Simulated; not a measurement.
# Cr2Cl4, r2SCAN: a self-consistent calculation at fixed positions

Program: an electronic-structure code (development build), plane waves with its own PAW datasets. The cell is a known structure type with other elements put in, at an estimated volume. It was generated, and needn't be a real material.

## Input

Lengths are in Å, energies in eV and positions fractional. Keys for the starting density, mixing and convergence are left out.

```yaml
crystal:
  lattice:
    - [5.93950618, 0.0, 0.0]
    - [0.0, 5.93950618, 0.0]
    - [0.0, 0.0, 3.90434435]
  atoms:
    - { symbol: Cr, position: [0.0, 0.0, 0.0], spin: 4.0 }
    - { symbol: Cr, position: [0.5, 0.5, 0.5], spin: -4.0 }
    - { symbol: Cl, position: [0.304, 0.304, 0.0] }
    - { symbol: Cl, position: [0.696, 0.696, 0.0] }
    - { symbol: Cl, position: [0.804, 0.196, 0.5] }
    - { symbol: Cl, position: [0.196, 0.804, 0.5] }
kpoints:
  mp_grid: { grid: [3, 3, 5], shift: [0.0, 0.0, 0.5] }
magnetization:
  spin_polarized: true
scf:
  occupations: { method: fermi_dirac, width: 0.0158 }
hamiltonian:
  pseudopotentials: { kind: paw }
  xc: r2scan
basis:
  ecutwfc: 500
```

## Result

- Free energy: -11107.4637 eV per cell, -1851.2439 eV per atom (its zero depends on the PAW datasets)
- Energy extrapolated to zero smearing: -11107.4618 eV per cell
- Valence electrons: 56
- k-points at the start of the run: 12
- Spin: collinear
- Total spin moment of the cell: about -8.0 μB

Electrons near each atom are the smooth valence density's integral over a sphere (radii in Å: Cr 1.40, Cl 1.28). The spheres may overlap, only waves up to 11 Å⁻¹ are summed, and the values aren't ionic charges. The spin moments are the program's own, from other spheres that don't overlap.

| Atom | Electrons | Spin moment, μB |
|---|---|---|
| Cr 1 | 12.84 | -3.62 |
| Cr 2 | 12.84 | -3.62 |
| Cl 3 | 6.25 | 0.02 |
| Cl 4 | 6.25 | 0.02 |
| Cl 5 | 6.25 | 0.02 |
| Cl 6 | 6.25 | 0.02 |

Long-wave Fourier components of the smooth valence density, as the integral over the cell of the density times exp(-iG·r), in electrons:

| h k l | d, Å | Re | Im |
|---|---|---|---|
| 1 1 0 | 4.200 | 24.1 | 0.00 |
| 1 -1 0 | 4.200 | 24.1 | 0.00 |
| 0 1 1 | 3.263 | 14.4 | 0.00 |
| 0 1 -1 | 3.263 | 14.4 | 0.00 |
| 1 0 1 | 3.263 | 14.4 | 0.00 |
| 1 0 -1 | 3.263 | 14.4 | 0.00 |
| 0 2 0 | 2.970 | 7.94 | 0.00 |
| 2 0 0 | 2.970 | 7.94 | 0.00 |
| 1 1 1 | 2.860 | -11.6 | 0.00 |
| 1 1 -1 | 2.860 | -11.6 | 0.00 |
| 1 -1 1 | 2.860 | 11.6 | 0.00 |
| 1 -1 -1 | 2.860 | 11.6 | 0.00 |
| 1 2 0 | 2.656 | 6.82 | 0.00 |
| 1 -2 0 | 2.656 | -6.82 | 0.00 |

This state isn't known to be the ground state.
